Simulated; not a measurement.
# NGeCa3, HSE06 with spin-orbit coupling: a self-consistent calculation at fixed positions

Program: an electronic-structure code (development build), plane waves with its own PAW datasets. The cell is strained, with displaced atoms. It was generated, and needn't be a real material.

## Input

Lengths are in Å, energies in eV and positions fractional. Keys for the starting density, mixing and convergence are left out.

```yaml
crystal:
  lattice:
    - [4.838999, -0.039345, -0.119151]
    - [-0.039345, 4.968458, 0.092102]
    - [-0.119151, 0.092102, 4.96037]
  atoms:
    - { symbol: "N", position: [0.508862, 0.533937, 0.507063] }
    - { symbol: Ge, position: [0.050628, 0.991858, 0.917052] }
    - { symbol: Ca, position: [0.948968, 0.510873, 0.446163] }
    - { symbol: Ca, position: [0.471171, 0.993567, 0.495264] }
    - { symbol: Ca, position: [0.531467, 0.468585, 0.004942] }
kpoints:
  mp_grid: { grid: [2, 2, 2], shift: [0, 0, 0] }
magnetization:
  noncollinear: true
  spin_orbit: true
scf:
  occupations: { method: gaussian, width: 0.0111 }
hamiltonian:
  pseudopotentials: { kind: paw_fr }
  xc: hse06
basis:
  ecutwfc: 420
```

## Result

The hybrid ran on the mesh above. Its free energy and density were then corrected to a 4×4×4 mesh, by adding the change that a PBE run showed between the two meshes.

- Free energy: -10134.0843 eV per cell, -2026.8169 eV per atom (its zero depends on the PAW datasets)
- Valence electrons: 49
- k-points at the start of the run: 8
- Spin: spinor wavefunctions, with every site's spin moment under 0.01 μB

Electrons near each atom are the smooth valence density's integral over a sphere (radii in Å: N 1.02, Ge 1.40, Ca 1.40). The spheres may overlap, only waves up to 11 Å⁻¹ are summed, and the values aren't ionic charges.

| Atom | Electrons |
|---|---|
| N 1 | 4.77 |
| Ge 2 | 12.71 |
| Ca 3 | 8.57 |
| Ca 4 | 8.49 |
| Ca 5 | 8.43 |

Long-wave Fourier components of the smooth valence density, as its integral over the cell times exp(-iG·r), in electrons:

| h k l | d, Å | Re | Im |
|---|---|---|---|
| 0 1 0 | 4.965 | 0.03 | 0.96 |
| 0 0 1 | 4.953 | -1.45 | 3.24 |
| 1 0 0 | 4.834 | -0.88 | -1.00 |
| 0 1 1 | 3.573 | 6.45 | 4.90 |
| 1 0 -1 | 3.546 | 4.86 | -5.83 |
| 1 -1 0 | 3.490 | 7.58 | -8.82 |
| 0 1 -1 | 3.445 | 6.68 | -9.32 |
| 1 1 0 | 3.439 | 8.03 | -6.75 |
| 1 0 1 | 3.379 | 9.21 | 0.58 |
| 1 -1 -1 | 2.938 | 18.6 | -9.12 |
| 1 1 -1 | 2.837 | 19.1 | -5.10 |
| 1 1 1 | 2.813 | 20.6 | 7.47 |
| 1 -1 1 | 2.775 | 19.6 | 3.23 |
| 0 2 0 | 2.483 | 24.9 | 1.19 |

A later search on this cell and these settings reached a state 11 meV per atom lower, so the state above isn't the ground state.
